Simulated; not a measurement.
# TlAlF4, PBE with spin-orbit coupling: a self-consistent calculation at fixed positions

Program: an electronic-structure code (development build), plane waves with its own PAW datasets. The cell is a known structure type with other elements put in, at an estimated volume, with no exact symmetry. It was generated, and needn't be a real material.

## Input

Lengths are in Å, energies in eV and positions fractional. Keys for the starting density, mixing and convergence are left out.

```yaml
crystal:
  lattice:
    - [3.44429688, -0.00433036, 0.00698652]
    - [-0.00433036, 3.46047415, 0.01813923]
    - [0.01232851, 0.03200745, 6.12841711]
  atoms:
    - { symbol: Tl, position: [0.004961, 0.939999, 0.941064] }
    - { symbol: Al, position: [0.54587, 0.504986, 0.52124] }
    - { symbol: F, position: [0.475004, 0.034408, 0.52198] }
    - { symbol: F, position: [0.955064, 0.513568, 0.511376] }
    - { symbol: F, position: [0.461597, 0.499825, 0.201227] }
    - { symbol: F, position: [0.448691, 0.499129, 0.772182] }
kpoints:
  mp_grid: { grid: [5, 5, 3], shift: [0.5, 0.5, 0.0] }
magnetization:
  noncollinear: true
  spin_orbit: true
scf:
  occupations: { method: methfessel_paxton, width: 0.0408 }
hamiltonian:
  pseudopotentials: { kind: paw_fr }
  xc: pbe
basis:
  ecutwfc: 420
```

## Result

- Free energy: -15253.6283 eV per cell, -2542.2714 eV per atom (its zero depends on the PAW datasets)
- Energy extrapolated to zero smearing: -15253.6283 eV per cell
- Valence electrons: 44
- k-points at the start of the run: 38
- Spin: spinor wavefunctions, with every site's spin moment under 0.01 μB

Electrons near each atom are the smooth valence density's integral over a sphere (radii in Å: Tl 1.40, Al 1.40, F 0.96). The spheres may overlap, only waves up to 11 Å⁻¹ are summed, and the values aren't ionic charges.

| Atom | Electrons |
|---|---|
| Tl 1 | 11.20 |
| Al 2 | 7.84 |
| F 3 | 6.89 |
| F 4 | 6.96 |
| F 5 | 6.70 |
| F 6 | 6.89 |

Long-wave Fourier components of the smooth valence density, as its integral over the cell times exp(-iG·r), in electrons:

| h k l | d, Å | Re | Im |
|---|---|---|---|
| 0 0 1 | 6.128 | -1.96 | 5.73 |
| 0 1 0 | 3.460 | -5.23 | 2.07 |
| 1 0 0 | 3.444 | -4.23 | -2.49 |
| 0 0 2 | 3.064 | 6.57 | 0.61 |
| 0 1 1 | 3.027 | 3.46 | 5.53 |
| 1 0 1 | 3.008 | 5.15 | 0.35 |
| 0 1 -1 | 3.000 | 4.95 | 0.62 |
| 1 0 -1 | 2.997 | 4.10 | -3.68 |
| 1 -1 0 | 2.444 | 5.32 | -3.10 |
| 1 1 0 | 2.438 | 4.82 | 3.77 |
| 0 1 2 | 2.306 | 9.90 | 4.76 |
| 1 0 2 | 2.294 | 11.3 | 8.25 |
| 1 0 -2 | 2.285 | 11.5 | -2.44 |
| 0 1 -2 | 2.282 | 12.6 | -3.20 |

This state isn't known to be the ground state.
